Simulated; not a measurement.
# Cs2SbNaF6, r2SCAN: a self-consistent calculation at fixed positions

Program: an electronic-structure code (development build), plane waves with its own PAW datasets. The cell is a slab in vacuum. It was generated, and needn't be a real material.

## Input

Lengths are in Å, energies in eV and positions fractional. Keys for the starting density, mixing and convergence are left out.

```yaml
crystal:
  lattice:
    - [6.362257, 0.0, 0.0]
    - [-3.254222, -5.398801, 0.0]
    - [0.0, 0.0, 20.49921197]
  atoms:
    - { symbol: Cs, position: [0.475773, 0.541142, 0.58289611] }
    - { symbol: Cs, position: [0.12237, 0.871184, 0.46994724] }
    - { symbol: Sb, position: [0.81099, 0.227109, 0.53149497] }
    - { symbol: Na, position: [0.459774, 0.532964, 0.41465009] }
    - { symbol: F, position: [0.100124, 0.36026, 0.47947016] }
    - { symbol: F, position: [0.968651, 0.057187, 0.57932066] }
    - { symbol: F, position: [0.505804, 0.064647, 0.58081038] }
    - { symbol: F, position: [0.659088, 0.374327, 0.46710191] }
    - { symbol: F, position: [0.967725, 0.515664, 0.58534992] }
    - { symbol: F, position: [0.648744, 0.909636, 0.46789218] }
kpoints:
  mp_grid: { grid: [4, 4, 1], shift: [0.5, 0.5, 0.0] }
magnetization:
  spin_polarized: false
scf:
  occupations: { method: fermi_dirac, width: 0.0253 }
  lower_state_search: "off"
hamiltonian:
  pseudopotentials: { kind: paw }
  xc: r2scan
efield:
  axis: 3
  dipole_correction: true
basis:
  ecutwfc: 500
```

## Result

- Free energy: -24224.6808 eV per cell, -2422.4681 eV per atom (its zero depends on the PAW datasets)
- Energy extrapolated to zero smearing: -24224.6804 eV per cell
- Valence electrons: 84
- k-points at the start of the run: 8
- Spin: not polarised

Electrons near each atom are the smooth valence density's integral over a sphere (radii in Å: Cs 1.40, Sb 1.40, Na 1.40, F 0.96). The spheres may overlap, only waves up to 11 Å⁻¹ are summed, and the values aren't ionic charges.

| Atom | Electrons |
|---|---|
| Cs 1 | 6.70 |
| Cs 2 | 6.69 |
| Sb 3 | 13.79 |
| Na 4 | 8.26 |
| F 5 | 6.82 |
| F 6 | 6.74 |
| F 7 | 6.78 |
| F 8 | 6.75 |
| F 9 | 6.79 |
| F 10 | 6.74 |

Long-wave Fourier components of the smooth valence density, as its integral over the cell times exp(-iG·r), in electrons:

| h k l | d, Å | Re | Im |
|---|---|---|---|
| 0 0 1 | 20.499 | -77.1 | 7.72 |
| 0 0 2 | 10.250 | 58.7 | -12.4 |
| 0 0 3 | 6.833 | -34.5 | 12.3 |
| 1 -1 0 | 5.514 | -7.12 | 11.8 |
| 1 0 0 | 5.449 | -0.53 | 14.1 |
| 0 1 0 | 5.399 | -5.05 | -14.9 |
| 1 -1 1 | 5.325 | 7.19 | -16.9 |
| 1 -1 -1 | 5.325 | 7.93 | -5.11 |
| 1 0 1 | 5.266 | -3.48 | -8.65 |
| 1 0 -1 | 5.266 | 2.76 | -18.7 |
| 0 1 1 | 5.221 | 8.20 | 18.0 |
| 0 1 -1 | 5.221 | -0.38 | 11.0 |
| 0 0 4 | 5.125 | 11.0 | -7.39 |
| 1 -1 2 | 4.856 | -7.80 | 19.5 |

This state isn't known to be the ground state.
